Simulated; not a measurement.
# NC3H9, PBE: a self-consistent calculation at fixed positions

Program: an electronic-structure code (development build), plane waves with its own PAW datasets. The system is an isolated atom, molecule or cluster in a periodic box.

## Input

Lengths are in Å, energies in eV and positions fractional. Keys for the starting density, mixing and convergence are left out.

```yaml
crystal:
  lattice:
    - [12.965876, 0.0, 0.0]
    - [0.0, 12.499588, 0.0]
    - [0.0, 0.0, 14.330306]
  atoms:
    - { symbol: "N", position: [0.537330967, 0.468406843, 0.365742808] }
    - { symbol: C, position: [0.554887757, 0.475111835, 0.473802421] }
    - { symbol: C, position: [0.458014021, 0.520060925, 0.524488506] }
    - { symbol: C, position: [0.461391124, 0.499986087, 0.621827315] }
    - { symbol: H, position: [0.593305676, 0.425204572, 0.343733094] }
    - { symbol: H, position: [0.474602583, 0.414014714, 0.368586627] }
    - { symbol: H, position: [0.620095048, 0.519827881, 0.486365972] }
    - { symbol: H, position: [0.566702058, 0.394077039, 0.501773145] }
    - { symbol: H, position: [0.393170036, 0.480703108, 0.495210234] }
    - { symbol: H, position: [0.44875941, 0.605922961, 0.513727979] }
    - { symbol: H, position: [0.515724412, 0.541682518, 0.655995664] }
    - { symbol: H, position: [0.488400811, 0.418744219, 0.631126531] }
    - { symbol: H, position: [0.379904952, 0.502545217, 0.656266906] }
kpoints:
  mp_grid: { grid: [1, 1, 1], shift: [0.0, 0.0, 0.0] }
magnetization:
  spin_polarized: false
scf:
  occupations: { method: fermi_dirac }
  lower_state_search: "off"
hamiltonian:
  pseudopotentials: { kind: paw }
  xc: pbe
basis:
  ecutwfc: 420
```

## Result

- Free energy: -1280.9219 eV per cell, -98.5325 eV per atom (its zero depends on the PAW datasets)
- Energy extrapolated to zero smearing: -1280.9219 eV per cell
- Valence electrons: 26
- k-points at the start of the run: 1
- Spin: not polarised

Electrons near each atom are the smooth valence density's integral over a sphere (radii in Å: N 1.02, C 1.06, H 0.66). The spheres may overlap, only waves up to 11 Å⁻¹ are summed, and the values aren't ionic charges.

| Atom | Electrons |
|---|---|
| N 1 | 5.36 |
| C 2 | 4.59 |
| C 3 | 4.83 |
| C 4 | 4.84 |
| H 5 | 1.09 |
| H 6 | 0.90 |
| H 7 | 0.97 |
| H 8 | 0.88 |
| H 9 | 0.93 |
| H 10 | 0.88 |
| H 11 | 1.00 |
| H 12 | 0.90 |
| H 13 | 0.79 |

Long-wave Fourier components of the smooth valence density, as its integral over the cell times exp(-iG·r), in electrons:

| h k l | d, Å | Re | Im |
|---|---|---|---|
| 0 0 1 | 14.330 | -20.6 | -0.27 |
| 1 0 0 | 12.966 | -23.7 | 0.37 |
| 0 1 0 | 12.500 | -24.3 | -2.10 |
| 1 0 1 | 9.614 | 21.5 | -0.03 |
| 1 0 -1 | 9.614 | 16.0 | -0.65 |
| 0 1 1 | 9.420 | 17.9 | 1.59 |
| 0 1 -1 | 9.420 | 20.7 | 1.25 |
| 1 1 0 | 8.999 | 23.1 | 1.64 |
| 1 -1 0 | 8.999 | 21.2 | -2.23 |
| 1 1 1 | 7.621 | -19.6 | -1.54 |
| 1 1 -1 | 7.621 | -17.0 | -0.50 |
| 1 -1 1 | 7.621 | -20.6 | 1.66 |
| 1 -1 -1 | 7.621 | -12.9 | 1.50 |
| 0 0 2 | 7.165 | 8.85 | 0.25 |

This state isn't known to be the ground state.
